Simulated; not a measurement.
# VCl2, r2SCAN: a self-consistent calculation at fixed positions

Program: an electronic-structure code (development build), plane waves with its own PAW datasets. The cell matches entry 1528165 of the Crystallography Open Database, at 0.994 times its volume per atom.

## Input

Lengths are in Å, energies in eV and positions fractional. Keys for the starting density, mixing and convergence are left out.

```yaml
crystal:
  lattice:
    - [3.59222254, 0.0, 0.0]
    - [-1.79611127, 3.11095453, 0.0]
    - [0.0, 0.0, 5.81740484]
  atoms:
    - { symbol: V, position: [0.0, 0.0, 0.0] }
    - { symbol: Cl, position: [0.3333, 0.6667, 0.25] }
    - { symbol: Cl, position: [0.6667, 0.3333, 0.75] }
kpoints:
  mp_grid: { grid: [6, 6, 3], shift: [0.0, 0.0, 0.0] }
magnetization:
  spin_polarized: false
scf:
  occupations: { method: fermi_dirac }
  lower_state_search: "off"
hamiltonian:
  pseudopotentials: { kind: paw }
  xc: r2scan
basis:
  ecutwfc: 500
```

## Result

- Free energy: -5087.1805 eV per cell, -1695.7268 eV per atom (its zero depends on the PAW datasets)
- Energy extrapolated to zero smearing: -5087.1085 eV per cell
- Valence electrons: 27
- k-points at the start of the run: 34
- Spin: not polarised

Electrons near each atom are the smooth valence density's integral over a sphere (radii in Å: V 1.40, Cl 1.28). The spheres may overlap, only waves up to 11 Å⁻¹ are summed, and the values aren't ionic charges.

| Atom | Electrons |
|---|---|
| V 1 | 11.84 |
| Cl 2 | 6.25 |
| Cl 3 | 6.25 |

Long-wave Fourier components of the smooth valence density, as its integral over the cell times exp(-iG·r), in electrons:

| h k l | d, Å | Re | Im |
|---|---|---|---|
| 0 0 1 | 5.817 | 11.2 | 0.00 |
| 1 -1 0 | 3.111 | 4.83 | 0.00 |
| 0 1 0 | 3.111 | 4.84 | 0.00 |
| 1 0 0 | 3.111 | 4.84 | 0.00 |
| 0 0 2 | 2.909 | 1.46 | 0.00 |
| 1 -1 1 | 2.743 | 13.0 | 0.00 |
| 1 -1 -1 | 2.743 | 2.50 | 0.00 |
| 0 1 1 | 2.743 | 13.0 | 0.00 |
| 0 1 -1 | 2.743 | 2.50 | 0.00 |
| 1 0 1 | 2.743 | 2.50 | 0.00 |
| 1 0 -1 | 2.743 | 13.0 | 0.00 |
| 1 -1 2 | 2.125 | 7.90 | 0.00 |
| 1 -1 -2 | 2.125 | 7.81 | 0.00 |
| 0 1 2 | 2.125 | 7.90 | 0.00 |

This state isn't known to be the ground state.
